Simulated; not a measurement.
# YI, r2SCAN: a self-consistent calculation at fixed positions

Program: an electronic-structure code (development build), plane waves with its own PAW datasets. The cell is a known structure type with other elements put in, at an estimated volume. It was generated, and needn't be a real material.

## Input

Lengths are in Å, energies in eV and positions fractional. Keys for the starting density, mixing and convergence are left out.

```yaml
crystal:
  lattice:
    - [0.0, 3.196496, 3.196496]
    - [3.196496, 0.0, 3.196496]
    - [3.196496, 3.196496, 0.0]
  atoms:
    - { symbol: "Y", position: [0.0, 0.0, 0.0] }
    - { symbol: I, position: [0.5, 0.5, 0.5] }
kpoints:
  mp_grid: { grid: [5, 5, 5], shift: [0.0, 0.0, 0.0] }
magnetization:
  spin_polarized: false
scf:
  occupations: { method: fermi_dirac, width: 0.0441 }
  lower_state_search: "off"
hamiltonian:
  pseudopotentials: { kind: paw }
  xc: r2scan
basis:
  ecutwfc: 500
```

## Result

- Free energy: -11388.7202 eV per cell, -5694.3601 eV per atom (its zero depends on the PAW datasets)
- Energy extrapolated to zero smearing: -11388.7134 eV per cell
- Valence electrons: 28
- k-points at the start of the run: 10
- Spin: not polarised

Electrons near each atom are the smooth valence density's integral over a sphere (radii in Å: Y 1.40, I 1.40). The spheres may overlap, only waves up to 11 Å⁻¹ are summed, and the values aren't ionic charges.

| Atom | Electrons |
|---|---|
| Y 1 | 8.85 |
| I 2 | 15.17 |

Long-wave Fourier components of the smooth valence density, as its integral over the cell times exp(-iG·r), in electrons:

| h k l | d, Å | Re | Im |
|---|---|---|---|
| 0 0 1 | 3.691 | -5.36 | 0.00 |
| 0 1 0 | 3.691 | -5.36 | 0.00 |
| 1 0 0 | 3.691 | -5.36 | 0.00 |
| 1 1 1 | 3.691 | -5.36 | 0.00 |
| 0 1 1 | 3.196 | 16.1 | 0.00 |
| 1 0 1 | 3.196 | 16.1 | 0.00 |
| 1 1 0 | 3.196 | 16.1 | 0.00 |
| 0 1 -1 | 2.260 | 11.1 | 0.00 |
| 1 0 -1 | 2.260 | 11.1 | 0.00 |
| 1 1 2 | 2.260 | 11.1 | 0.00 |
| 1 2 1 | 2.260 | 11.1 | 0.00 |
| 1 -1 0 | 2.260 | 11.1 | 0.00 |
| 2 1 1 | 2.260 | 11.1 | 0.00 |
| 0 1 2 | 1.928 | -3.48 | 0.00 |

This state isn't known to be the ground state.
